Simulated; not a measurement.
# La2TeO2, PBE: a self-consistent calculation at fixed positions

Program: an electronic-structure code (development build), plane waves with its own PAW datasets. The cell is a crystal's, with a point defect. It was generated, and needn't be a real material.

## Input

Lengths are in Å, energies in eV and positions fractional. Keys for the starting density, mixing and convergence are left out.

```yaml
crystal:
  lattice:
    - [0.010634, 4.005474, -0.006993]
    - [4.009644, 0.010634, 0.010614]
    - [1.993262, 2.019174, -6.439903]
  atoms:
    - { symbol: La, position: [0.308767, 0.364496, 0.304595] }
    - { symbol: Te, position: [0.650831, 0.653995, 0.722876] }
    - { symbol: O, position: [0.718543, 0.268084, 0.519155] }
    - { symbol: O, position: [0.2511, 0.777766, 0.535804] }
    - { symbol: La, position: [0.985807, 0.052599, 0.98943] }
kpoints:
  mp_grid: { grid: [5, 5, 3], shift: [0.5, 0.0, 0.0] }
magnetization:
  spin_polarized: false
scf:
  occupations: { method: fermi_dirac }
  lower_state_search: "off"
hamiltonian:
  pseudopotentials: { kind: paw }
  xc: pbe
basis:
  ecutwfc: 420
```

## Result

- Free energy: -20615.0208 eV per cell, -4123.0042 eV per atom (its zero depends on the PAW datasets)
- Energy extrapolated to zero smearing: -20614.9500 eV per cell
- Valence electrons: 50
- k-points at the start of the run: 38
- Spin: not polarised

Electrons near each atom are the smooth valence density's integral over a sphere (radii in Å: La 1.40, Te 1.40, O 0.95). The spheres may overlap, only waves up to 11 Å⁻¹ are summed, and the values aren't ionic charges.

| Atom | Electrons |
|---|---|
| La 1 | 8.34 |
| Te 2 | 14.02 |
| O 3 | 5.58 |
| O 4 | 5.57 |
| La 5 | 8.34 |

Long-wave Fourier components of the smooth valence density, as the integral over the cell of the density times exp(-iG·r), in electrons:

| h k l | d, Å | Re | Im |
|---|---|---|---|
| 0 0 1 | 6.442 | -7.84 | 8.26 |
| 0 1 0 | 3.834 | -4.55 | 3.01 |
| 1 0 1 | 3.829 | -5.12 | -3.48 |
| 0 1 1 | 3.823 | -6.19 | -3.99 |
| 1 0 0 | 3.821 | -4.07 | 4.17 |
| 0 0 2 | 3.221 | 0.62 | -2.67 |
| 0 1 -1 | 2.938 | 15.6 | 1.01 |
| 1 0 2 | 2.934 | 12.8 | -2.13 |
| 1 0 -1 | 2.924 | 16.4 | 4.17 |
| 0 1 2 | 2.923 | 16.0 | -6.13 |
| 1 1 1 | 2.841 | 7.47 | 0.24 |
| 1 -1 0 | 2.826 | 6.98 | 0.78 |
| 1 1 0 | 2.601 | 6.72 | -6.06 |
| 1 1 2 | 2.598 | 9.66 | 1.82 |

This state isn't known to be the ground state.
